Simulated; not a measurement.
# Cr4Cu2C4, PBEsol: a self-consistent calculation at fixed positions

Program: an electronic-structure code (development build), plane waves with its own PAW datasets. The cell is a known structure type with other elements put in, then strained and with its atoms displaced. It was generated, and needn't be a real material.

## Input

Lengths are in Å, energies in eV and positions fractional. Keys for the starting density, mixing and convergence are left out.

```yaml
crystal:
  lattice:
    - [2.848183, -0.003479, 0.03755]
    - [1.42975, -4.610151, -0.058375]
    - [-0.092087, -0.116324, -7.065038]
  atoms:
    - { symbol: Cr, position: [0.106203, 0.75083, 0.91775] }
    - { symbol: Cr, position: [0.854322, 0.273446, 0.395288] }
    - { symbol: Cr, position: [0.829961, 0.315445, 0.074663] }
    - { symbol: Cr, position: [0.130852, 0.722221, 0.591962] }
    - { symbol: Cu, position: [0.394637, 0.15628, 0.745829] }
    - { symbol: Cu, position: [0.569079, 0.780284, 0.256151] }
    - { symbol: C, position: [0.69166, 0.502947, 0.742681] }
    - { symbol: C, position: [0.195962, 0.505469, 0.247911] }
    - { symbol: C, position: [0.505882, 0.977918, 0.001301] }
    - { symbol: C, position: [0.514922, 0.013806, 0.472378] }
kpoints:
  mp_grid: { grid: [7, 4, 3], shift: [0.5, 0.0, 0.0] }
magnetization:
  spin_polarized: false
scf:
  occupations: { method: cold, width: 0.2524 }
  lower_state_search: "off"
hamiltonian:
  pseudopotentials: { kind: paw }
  xc: pbesol
basis:
  ecutwfc: 420
```

## Result

- Free energy: -27556.3789 eV per cell, -2755.6379 eV per atom (its zero depends on the PAW datasets)
- Energy extrapolated to zero smearing: -27556.3791 eV per cell
- Valence electrons: 110
- k-points at the start of the run: 43
- Spin: not polarised

Electrons near each atom are the smooth valence density's integral over a sphere (radii in Å: Cr 1.40, Cu 1.40, C 1.06). The spheres may overlap, only waves up to 11 Å⁻¹ are summed, and the values aren't ionic charges.

| Atom | Electrons |
|---|---|
| Cr 1 | 14.50 |
| Cr 2 | 14.50 |
| Cr 3 | 14.07 |
| Cr 4 | 14.17 |
| Cu 5 | 19.24 |
| Cu 6 | 19.80 |
| C 7 | 3.80 |
| C 8 | 4.03 |
| C 9 | 4.08 |
| C 10 | 4.07 |

Long-wave Fourier components of the smooth valence density, as its integral over the cell times exp(-iG·r), in electrons:

| h k l | d, Å | Re | Im |
|---|---|---|---|
| 0 0 1 | 7.060 | 0.49 | -0.94 |
| 0 1 0 | 4.606 | 4.17 | 3.75 |
| 0 1 1 | 3.918 | 5.42 | 7.84 |
| 0 1 -1 | 3.801 | -7.88 | -6.75 |
| 0 0 2 | 3.530 | -13.0 | 2.02 |
| 0 1 2 | 2.848 | -4.22 | 2.93 |
| 0 1 -2 | 2.758 | -5.75 | -4.82 |
| 1 1 0 | 2.723 | -3.11 | -6.03 |
| 1 0 0 | 2.718 | -5.29 | 0.33 |
| 1 0 -1 | 2.567 | -22.3 | -0.30 |
| 1 1 -1 | 2.554 | 25.7 | 2.66 |
| 1 1 1 | 2.527 | -24.0 | -4.94 |
| 1 0 1 | 2.507 | 24.5 | 3.61 |
| 0 0 3 | 2.353 | 8.63 | -0.30 |

This state isn't known to be the ground state.
